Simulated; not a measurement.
# UTi2O6, r2SCAN +U: a self-consistent calculation at fixed positions

Program: an electronic-structure code (development build), plane waves with its own PAW datasets. The cell matches entry 9004165 of the Crystallography Open Database, at 1.023 times its volume per atom.

## Input

Lengths are in Å, energies in eV and positions fractional. Keys for the starting density, mixing and convergence are left out.

```yaml
crystal:
  lattice:
    - [0.0, 3.797901, 0.0]
    - [4.942853, -1.898951, 0.0]
    - [-1.56486, 1.898951, -6.104852]
  atoms:
    - { symbol: U, position: [0.0, 0.0, 0.0], spin: 2.0 }
    - { symbol: Ti, position: [0.82356, 0.25605, 0.60893], spin: 1.0 }
    - { symbol: Ti, position: [0.17644, 0.74395, 0.39107], spin: 1.0 }
    - { symbol: O, position: [0.97718, 0.64608, 0.69172] }
    - { symbol: O, position: [0.02282, 0.35392, 0.30828] }
    - { symbol: O, position: [0.65272, 0.20014, 0.8947] }
    - { symbol: O, position: [0.34728, 0.79986, 0.1053] }
    - { symbol: O, position: [0.28053, 0.15575, 0.59469] }
    - { symbol: O, position: [0.71947, 0.84425, 0.40531] }
kpoints:
  mp_grid: { grid: [5, 4, 3], shift: [0.5, 0.5, 0.5] }
magnetization:
  spin_polarized: true
scf:
  occupations: { method: fermi_dirac }
hamiltonian:
  pseudopotentials: { kind: paw }
  xc: r2scan
  hubbard:
    projectors: all-electron-ortho-atomic
    sites:
      - { species: Ti, l: d, u_eff: 3.17 }
      - { species: U, l: f, u_eff: 7.07 }
      - { species: O, l: p, u_eff: 0.0 }
    v: [{ species: [Ti, O], l: [d, p], v: 0.26, r_cut: 2.242 }]
basis:
  ecutwfc: 500
```

## Result

- Free energy: -22528.2480 eV per cell, -2503.1387 eV per atom (its zero depends on the PAW datasets)
- Energy extrapolated to zero smearing: -22528.2480 eV per cell
- Valence electrons: 74
- k-points at the start of the run: 30
- Spin: collinear
- Total spin moment of the cell: about 2.0 μB

Electrons near each atom are the smooth valence density's integral over a sphere (radii in Å: U 1.40, Ti 1.40, O 0.95). The spheres may overlap, only waves up to 11 Å⁻¹ are summed, and the values aren't ionic charges. The spin moments are the program's own, from other spheres that don't overlap.

| Atom | Electrons | Spin moment, μB |
|---|---|---|
| U 1 | 10.76 | 1.71 |
| Ti 2 | 11.83 | 0.00 |
| Ti 3 | 11.83 | 0.00 |
| O 4 | 5.82 | -0.01 |
| O 5 | 5.82 | -0.01 |
| O 6 | 5.81 | -0.02 |
| O 7 | 5.81 | -0.02 |
| O 8 | 5.81 | 0.00 |
| O 9 | 5.81 | 0.00 |

Long-wave Fourier components of the smooth valence density, as the integral over the cell of the density times exp(-iG·r), in electrons:

| h k l | d, Å | Re | Im |
|---|---|---|---|
| 0 0 1 | 6.105 | -9.58 | 0.00 |
| 0 1 0 | 4.788 | 11.2 | 0.00 |
| 0 1 -1 | 4.325 | -5.57 | 0.00 |
| 1 0 0 | 3.478 | 15.8 | 0.00 |
| 1 -1 1 | 3.478 | 15.8 | 0.00 |
| 0 1 1 | 3.382 | 19.6 | 0.00 |
| 1 0 1 | 3.312 | -14.7 | 0.00 |
| 1 -1 0 | 3.312 | -14.7 | 0.00 |
| 0 0 2 | 3.052 | 7.21 | 0.00 |
| 0 1 -2 | 2.924 | 19.0 | 0.00 |
| 1 0 -1 | 2.797 | 2.89 | 0.00 |
| 1 -1 2 | 2.797 | 2.87 | 0.00 |
| 1 0 2 | 2.554 | -4.66 | 0.00 |
| 1 -1 -1 | 2.554 | -4.64 | 0.00 |

This state isn't known to be the ground state. An open f shell has many self-consistent states, and a run often ends in a higher one.
